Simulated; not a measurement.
# Pd8Ce4, PBE: a self-consistent calculation at fixed positions

Program: an electronic-structure code (development build), plane waves with its own PAW datasets. The cell is disordered. It was generated, and needn't be a real material.

## Input

Lengths are in Å, energies in eV and positions fractional. Keys for the starting density, mixing and convergence are left out.

```yaml
crystal:
  lattice:
    - [7.995665, 0.770755, -0.863456]
    - [0.427702, 7.794616, 0.400761]
    - [-0.847174, 2.320295, 6.541926]
  atoms:
    - { symbol: Pd, position: [0.498521, 0.250411, 0.49083] }
    - { symbol: Pd, position: [0.980099, 0.731588, 0.337584] }
    - { symbol: Pd, position: [0.968504, 0.569656, 0.031817] }
    - { symbol: Pd, position: [0.31583, 0.523876, 0.607825] }
    - { symbol: Pd, position: [0.868226, 0.118543, 0.60847] }
    - { symbol: Pd, position: [0.655698, 0.870451, 0.819714] }
    - { symbol: Pd, position: [0.30902, 0.413916, 0.043984] }
    - { symbol: Pd, position: [0.65867, 0.457354, 0.115272] }
    - { symbol: Ce, position: [0.233585, 0.863439, 0.97251] }
    - { symbol: Ce, position: [0.604741, 0.024297, 0.195156] }
    - { symbol: Ce, position: [0.174378, 0.065814, 0.368832] }
    - { symbol: Ce, position: [0.723694, 0.531752, 0.623393] }
kpoints:
  mp_grid: { grid: [3, 3, 3], shift: [0.0, 0.5, 0.0] }
magnetization:
  spin_polarized: false
scf:
  occupations: { method: fermi_dirac }
  lower_state_search: "off"
hamiltonian:
  pseudopotentials: { kind: paw }
  xc: pbe
basis:
  ecutwfc: 420
```

## Result

- Free energy: -82082.0285 eV per cell, -6840.1690 eV per atom (its zero depends on the PAW datasets)
- Energy extrapolated to zero smearing: -82081.2858 eV per cell
- Valence electrons: 192
- k-points at the start of the run: 14
- Spin: not polarised

Electrons near each atom are the smooth valence density's integral over a sphere (radii in Å: Pd 1.40, Ce 1.40). The spheres may overlap, only waves up to 11 Å⁻¹ are summed, and the values aren't ionic charges.

| Atom | Electrons |
|---|---|
| Pd 1 | 17.04 |
| Pd 2 | 17.04 |
| Pd 3 | 17.05 |
| Pd 4 | 16.96 |
| Pd 5 | 17.02 |
| Pd 6 | 16.98 |
| Pd 7 | 17.06 |
| Pd 8 | 16.98 |
| Ce 9 | 9.18 |
| Ce 10 | 9.18 |
| Ce 11 | 9.17 |
| Ce 12 | 9.14 |

Long-wave Fourier components of the smooth valence density, as its integral over the cell times exp(-iG·r), in electrons:

| h k l | d, Å | Re | Im |
|---|---|---|---|
| 1 0 0 | 7.713 | -7.62 | 11.7 |
| 0 1 0 | 7.053 | -24.7 | 1.21 |
| 0 0 1 | 6.261 | -0.07 | -5.50 |
| 0 1 1 | 6.085 | -23.5 | 28.6 |
| 1 1 0 | 5.946 | -0.14 | 41.5 |
| 1 0 -1 | 5.642 | 8.87 | 8.98 |
| 1 -1 -1 | 4.906 | 36.1 | -4.93 |
| 1 -1 0 | 4.686 | 8.54 | -13.7 |
| 1 1 1 | 4.658 | -20.1 | -8.12 |
| 1 0 1 | 4.335 | -6.32 | -11.1 |
| 1 1 -1 | 4.032 | -30.3 | -18.7 |
| 0 1 -1 | 3.946 | -17.9 | 9.97 |
| 2 0 0 | 3.857 | -5.86 | 2.20 |
| 0 2 1 | 3.815 | 24.4 | 42.1 |

This state isn't known to be the ground state.
